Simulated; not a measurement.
# Mg2B8Au6, a composed functional: a self-consistent calculation at fixed positions

Program: an electronic-structure code (development build), plane waves with its own PAW datasets. The cell is a known structure type with other elements put in, then strained and with its atoms displaced. It was generated, and needn't be a real material.

## Input

Lengths are in Å, energies in eV and positions fractional. Keys for the starting density, mixing and convergence are left out.

```yaml
crystal:
  lattice:
    - [3.014419, 0.020384, 0.027447]
    - [1.465714, -6.121617, 0.00284]
    - [-0.091948, -0.01791, -10.236326]
  atoms:
    - { symbol: Mg, position: [0.511956, 0.005545, 0.996967] }
    - { symbol: Mg, position: [0.456038, 0.011596, 0.498751] }
    - { symbol: B, position: [0.148687, 0.694022, 0.895439] }
    - { symbol: B, position: [0.874295, 0.308154, 0.393064] }
    - { symbol: B, position: [0.842672, 0.316471, 0.109754] }
    - { symbol: B, position: [0.135517, 0.7006, 0.605496] }
    - { symbol: B, position: [0.345324, 0.238348, 0.740994] }
    - { symbol: B, position: [0.617187, 0.762244, 0.245468] }
    - { symbol: Au, position: [0.989599, 0.963405, 0.750638] }
    - { symbol: Au, position: [0.007329, 0.0144, 0.253301] }
    - { symbol: B, position: [0.66644, 0.678494, 0.738125] }
    - { symbol: B, position: [0.358761, 0.31029, 0.255278] }
    - { symbol: Au, position: [0.193029, 0.608477, 0.393259] }
    - { symbol: Au, position: [0.842129, 0.40353, 0.892084] }
    - { symbol: Au, position: [0.838034, 0.402338, 0.60825] }
    - { symbol: Au, position: [0.197906, 0.591005, 0.112559] }
kpoints:
  mp_grid: { grid: [6, 3, 2], shift: [0.0, 0.5, 0.0] }
magnetization:
  spin_polarized: false
scf:
  occupations: { method: fermi_dirac }
  lower_state_search: "off"
hamiltonian:
  pseudopotentials: { kind: paw }
  xc: { exchange: r2scan, correlation: pbe }
basis:
  ecutwfc: 500
```

## Result

- Free energy: -84062.9889 eV per cell, -5253.9368 eV per atom (its zero depends on the PAW datasets)
- Energy extrapolated to zero smearing: -84062.9180 eV per cell
- Valence electrons: 158
- k-points at the start of the run: 20
- Spin: not polarised

Electrons near each atom are the smooth valence density's integral over a sphere (radii in Å: Mg 1.40, B 1.15, Au 1.40). The spheres may overlap, only waves up to 11 Å⁻¹ are summed, and the values aren't ionic charges.

| Atom | Electrons |
|---|---|
| Mg 1 | 8.87 |
| Mg 2 | 8.94 |
| B 3 | 2.76 |
| B 4 | 2.80 |
| B 5 | 2.80 |
| B 6 | 2.90 |
| B 7 | 2.88 |
| B 8 | 2.97 |
| Au 9 | 18.34 |
| Au 10 | 18.33 |
| B 11 | 2.97 |
| B 12 | 2.90 |
| Au 13 | 18.22 |
| Au 14 | 18.20 |
| Au 15 | 18.32 |
| Au 16 | 18.29 |

Long-wave Fourier components of the smooth valence density, as its integral over the cell times exp(-iG·r), in electrons:

| h k l | d, Å | Re | Im |
|---|---|---|---|
| 0 0 1 | 10.235 | -1.11 | -0.26 |
| 0 1 0 | 6.131 | -8.82 | 1.79 |
| 0 1 1 | 5.268 | 12.5 | -0.97 |
| 0 1 -1 | 5.252 | -14.2 | -0.51 |
| 0 0 2 | 5.117 | -8.75 | 0.43 |
| 0 1 2 | 3.935 | -21.5 | -0.58 |
| 0 1 -2 | 3.922 | -19.9 | -4.97 |
| 0 0 3 | 3.412 | 0.10 | 0.76 |
| 0 2 0 | 3.066 | 43.1 | 1.63 |
| 0 1 3 | 2.986 | 24.5 | -0.03 |
| 0 1 -3 | 2.977 | -21.1 | -0.33 |
| 0 2 1 | 2.939 | -27.9 | 1.04 |
| 1 0 0 | 2.936 | 29.5 | -3.56 |
| 0 2 -1 | 2.934 | 32.0 | 1.96 |

This state isn't known to be the ground state.
